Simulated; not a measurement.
# Dy3In3Mg3, PBE: a self-consistent calculation at fixed positions

Program: an electronic-structure code (development build), plane waves with its own PAW datasets. The cell is a known structure type with other elements put in, then strained and with its atoms displaced. It was generated, and needn't be a real material.

## Input

Lengths are in Å, energies in eV and positions fractional. Keys for the starting density, mixing and convergence are left out.

```yaml
crystal:
  lattice:
    - [3.979903, 6.526314, 0.094741]
    - [-3.820867, 6.434495, 0.247009]
    - [-0.094065, 0.12189, 4.697733]
  atoms:
    - { symbol: Dy, position: [0.556804, 0.482941, 0.006794] }
    - { symbol: Dy, position: [0.451647, 0.955766, 0.982403] }
    - { symbol: Dy, position: [0.982548, 0.589843, 0.096466] }
    - { symbol: In, position: [0.987439, 0.989911, 0.982819] }
    - { symbol: Mg, position: [0.207261, 0.708286, 0.46453] }
    - { symbol: Mg, position: [0.792639, 0.995461, 0.526794] }
    - { symbol: Mg, position: [0.989284, 0.253858, 0.492167] }
    - { symbol: In, position: [0.333123, 0.342599, 0.440319] }
    - { symbol: In, position: [0.641844, 0.672064, 0.529186] }
kpoints:
  mp_grid: { grid: [3, 3, 4], shift: [0.5, 0.0, 0.5] }
magnetization:
  spin_polarized: false
scf:
  occupations: { method: fermi_dirac }
  lower_state_search: "off"
hamiltonian:
  pseudopotentials: { kind: paw }
  xc: pbe
basis:
  ecutwfc: 420
```

## Result

- Free energy: -54371.3888 eV per cell, -6041.2654 eV per atom (its zero depends on the PAW datasets)
- Energy extrapolated to zero smearing: -54370.1856 eV per cell
- Valence electrons: 129
- k-points at the start of the run: 18
- Spin: not polarised

Electrons near each atom are the smooth valence density's integral over a sphere (radii in Å: Dy 1.40, In 1.40, Mg 1.40). The spheres may overlap, only waves up to 11 Å⁻¹ are summed, and the values aren't ionic charges.

| Atom | Electrons |
|---|---|
| Dy 1 | 17.92 |
| Dy 2 | 17.86 |
| Dy 3 | 17.94 |
| In 4 | 11.60 |
| Mg 5 | 9.12 |
| Mg 6 | 8.99 |
| Mg 7 | 8.91 |
| In 8 | 11.64 |
| In 9 | 11.70 |

Long-wave Fourier components of the smooth valence density, as its integral over the cell times exp(-iG·r), in electrons:

| h k l | d, Å | Re | Im |
|---|---|---|---|
| 1 0 0 | 6.754 | -3.60 | 3.37 |
| 0 1 0 | 6.603 | -9.42 | 13.8 |
| 1 1 0 | 6.472 | -1.51 | -0.68 |
| 0 0 1 | 4.690 | 11.0 | -9.77 |
| 0 1 1 | 3.939 | 2.66 | 22.3 |
| 1 1 1 | 3.897 | 6.95 | -1.74 |
| 1 -1 0 | 3.897 | 8.21 | 1.62 |
| 1 0 -1 | 3.866 | -2.98 | 10.8 |
| 1 0 1 | 3.839 | -14.2 | -5.63 |
| 2 1 0 | 3.817 | 9.95 | 19.3 |
| 1 2 0 | 3.735 | -1.13 | -6.74 |
| 0 1 -1 | 3.717 | 0.66 | -4.17 |
| 1 1 -1 | 3.706 | -9.26 | -13.9 |
| 2 0 0 | 3.377 | 31.8 | 3.11 |

This state isn't known to be the ground state.
